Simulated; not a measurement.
# Au6Cd6Ga3, PBE: a self-consistent calculation at fixed positions

Program: an electronic-structure code (development build), plane waves with its own PAW datasets. The system is an isolated atom, molecule or cluster in a periodic box.

## Input

Lengths are in Å, energies in eV and positions fractional. Keys for the starting density, mixing and convergence are left out.

```yaml
crystal:
  lattice:
    - [17.190597, 0.0, 0.0]
    - [0.0, 17.452783, 0.0]
    - [0.0, 0.0, 17.292268]
  atoms:
    - { symbol: Au, position: [0.597457084, 0.440749019, 0.39571275] }
    - { symbol: Cd, position: [0.52592072, 0.310414967, 0.47371725] }
    - { symbol: Au, position: [0.566633543, 0.582084107, 0.610704509] }
    - { symbol: Au, position: [0.612447719, 0.423475311, 0.568892591] }
    - { symbol: Cd, position: [0.496442681, 0.452899192, 0.686703602] }
    - { symbol: Cd, position: [0.684850669, 0.550114368, 0.489166608] }
    - { symbol: Au, position: [0.385693827, 0.576633139, 0.433537711] }
    - { symbol: Au, position: [0.427669324, 0.414488927, 0.392095343] }
    - { symbol: Cd, position: [0.315149331, 0.449397266, 0.510030996] }
    - { symbol: Cd, position: [0.496020495, 0.547688743, 0.313296398] }
    - { symbol: Au, position: [0.398818156, 0.556363001, 0.599549247] }
    - { symbol: Cd, position: [0.4715406, 0.685714201, 0.528259179] }
    - { symbol: Ga, position: [0.391309681, 0.310900386, 0.616667124] }
    - { symbol: Ga, position: [0.495732951, 0.503801072, 0.50134699] }
    - { symbol: Ga, position: [0.603439847, 0.689585033, 0.385453251] }
kpoints:
  mp_grid: { grid: [1, 1, 1], shift: [0.0, 0.0, 0.0] }
magnetization:
  spin_polarized: true
scf:
  occupations: { method: fermi_dirac }
hamiltonian:
  pseudopotentials: { kind: paw }
  xc: pbe
basis:
  ecutwfc: 420
```

## Result

- Free energy: -139763.0792 eV per cell, -9317.5386 eV per atom (its zero depends on the PAW datasets)
- Energy extrapolated to zero smearing: -139762.9717 eV per cell
- Valence electrons: 273
- k-points at the start of the run: 1
- Spin: collinear, with every site's spin moment under 0.01 μB

Electrons near each atom are the smooth valence density's integral over a sphere (radii in Å: Au 1.40, Cd 1.40, Ga 1.40). The spheres may overlap, only waves up to 11 Å⁻¹ are summed, and the values aren't ionic charges.

| Atom | Electrons |
|---|---|
| Au 1 | 17.73 |
| Cd 2 | 18.61 |
| Au 3 | 17.78 |
| Au 4 | 17.74 |
| Cd 5 | 18.63 |
| Cd 6 | 18.61 |
| Au 7 | 17.80 |
| Au 8 | 17.75 |
| Cd 9 | 18.65 |
| Cd 10 | 18.62 |
| Au 11 | 17.82 |
| Cd 12 | 18.64 |
| Ga 13 | 11.48 |
| Ga 14 | 12.07 |
| Ga 15 | 11.48 |

Long-wave Fourier components of the smooth valence density, as its integral over the cell times exp(-iG·r), in electrons:

| h k l | d, Å | Re | Im |
|---|---|---|---|
| 0 1 0 | 17.453 | -213 | -0.52 |
| 0 0 1 | 17.292 | -218 | 0.44 |
| 1 0 0 | 17.191 | -219 | -3.03 |
| 0 1 1 | 12.284 | 176 | -0.22 |
| 0 1 -1 | 12.284 | 159 | 0.77 |
| 1 1 0 | 12.247 | 159 | 2.70 |
| 1 -1 0 | 12.247 | 176 | 2.28 |
| 1 0 1 | 12.191 | 178 | 2.04 |
| 1 0 -1 | 12.191 | 164 | 2.78 |
| 1 1 1 | 9.994 | -128 | -1.87 |
| 1 1 -1 | 9.994 | -115 | -2.35 |
| 1 -1 1 | 9.994 | -128 | -1.13 |
| 1 -1 -1 | 9.994 | -136 | -2.65 |
| 0 2 0 | 8.726 | 94.3 | -0.33 |

This state isn't known to be the ground state.
